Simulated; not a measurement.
# K4Ge2As4, a composed functional: a self-consistent calculation at fixed positions

Program: an electronic-structure code (development build), plane waves with its own PAW datasets. The cell is a known structure type with other elements put in, at an estimated volume, with no exact symmetry. It was generated, and needn't be a real material.

## Input

Lengths are in Å, energies in eV and positions fractional. Keys for the starting density, mixing and convergence are left out.

```yaml
crystal:
  lattice:
    - [-0.13305527, 0.04160122, 6.38962843]
    - [6.55983371, -3.55164402, 3.03744232]
    - [6.62491557, 3.4230855, -3.30753545]
  atoms:
    - { symbol: K, position: [0.343267, 0.018936, 0.699656] }
    - { symbol: K, position: [0.667729, 0.98349, 0.318703] }
    - { symbol: K, position: [0.160382, 0.686849, 0.021413] }
    - { symbol: K, position: [0.832916, 0.302502, 0.974689] }
    - { symbol: Ge, position: [0.245615, 0.514217, 0.493794] }
    - { symbol: Ge, position: [0.75181, 0.487646, 0.498849] }
    - { symbol: As, position: [0.340503, 0.77208, 0.43851] }
    - { symbol: As, position: [0.689812, 0.214605, 0.577545] }
    - { symbol: As, position: [0.180632, 0.433199, 0.780592] }
    - { symbol: As, position: [0.837677, 0.558502, 0.235549] }
kpoints:
  mp_grid: { grid: [4, 3, 3], shift: [0.5, 0.5, 0.5] }
magnetization:
  spin_polarized: false
scf:
  occupations: { method: cold, width: 0.0171 }
  lower_state_search: "off"
hamiltonian:
  pseudopotentials: { kind: paw }
  xc: { exchange: { pbe: 0.35, slater: 0.65 }, correlation: pbe }
basis:
  ecutwfc: 420
```

## Result

- Free energy: -33548.0184 eV per cell, -3354.8018 eV per atom (its zero depends on the PAW datasets)
- Energy extrapolated to zero smearing: -33548.0184 eV per cell
- Valence electrons: 124
- k-points at the start of the run: 18
- Spin: not polarised

Electrons near each atom are the smooth valence density's integral over a sphere (radii in Å: K 1.40, Ge 1.40, As 1.40). The spheres may overlap, only waves up to 11 Å⁻¹ are summed, and the values aren't ionic charges.

| Atom | Electrons |
|---|---|
| K 1 | 7.82 |
| K 2 | 7.83 |
| K 3 | 7.82 |
| K 4 | 7.82 |
| Ge 5 | 13.15 |
| Ge 6 | 13.19 |
| As 7 | 14.12 |
| As 8 | 14.12 |
| As 9 | 14.06 |
| As 10 | 14.13 |

Long-wave Fourier components of the smooth valence density, as its integral over the cell times exp(-iG·r), in electrons:

| h k l | d, Å | Re | Im |
|---|---|---|---|
| 0 1 1 | 6.587 | 31.9 | 0.30 |
| 0 1 0 | 6.241 | -35.7 | -0.62 |
| 0 0 1 | 6.144 | -36.4 | 0.99 |
| 1 0 -1 | 5.841 | -0.03 | -0.93 |
| 1 1 0 | 5.655 | 2.08 | 0.41 |
| 1 0 0 | 4.751 | 0.81 | 0.80 |
| 1 1 -1 | 4.693 | -0.67 | 0.48 |
| 1 -1 -1 | 3.935 | 22.1 | -2.27 |
| 1 0 -2 | 3.854 | -18.6 | 0.11 |
| 1 2 0 | 3.791 | 16.3 | -0.91 |
| 1 1 1 | 3.776 | -20.2 | 3.12 |
| 0 2 1 | 3.755 | -23.6 | -0.16 |
| 0 1 2 | 3.691 | -23.2 | -0.61 |
| 1 -1 -2 | 3.690 | -1.52 | 1.89 |

This state isn't known to be the ground state.
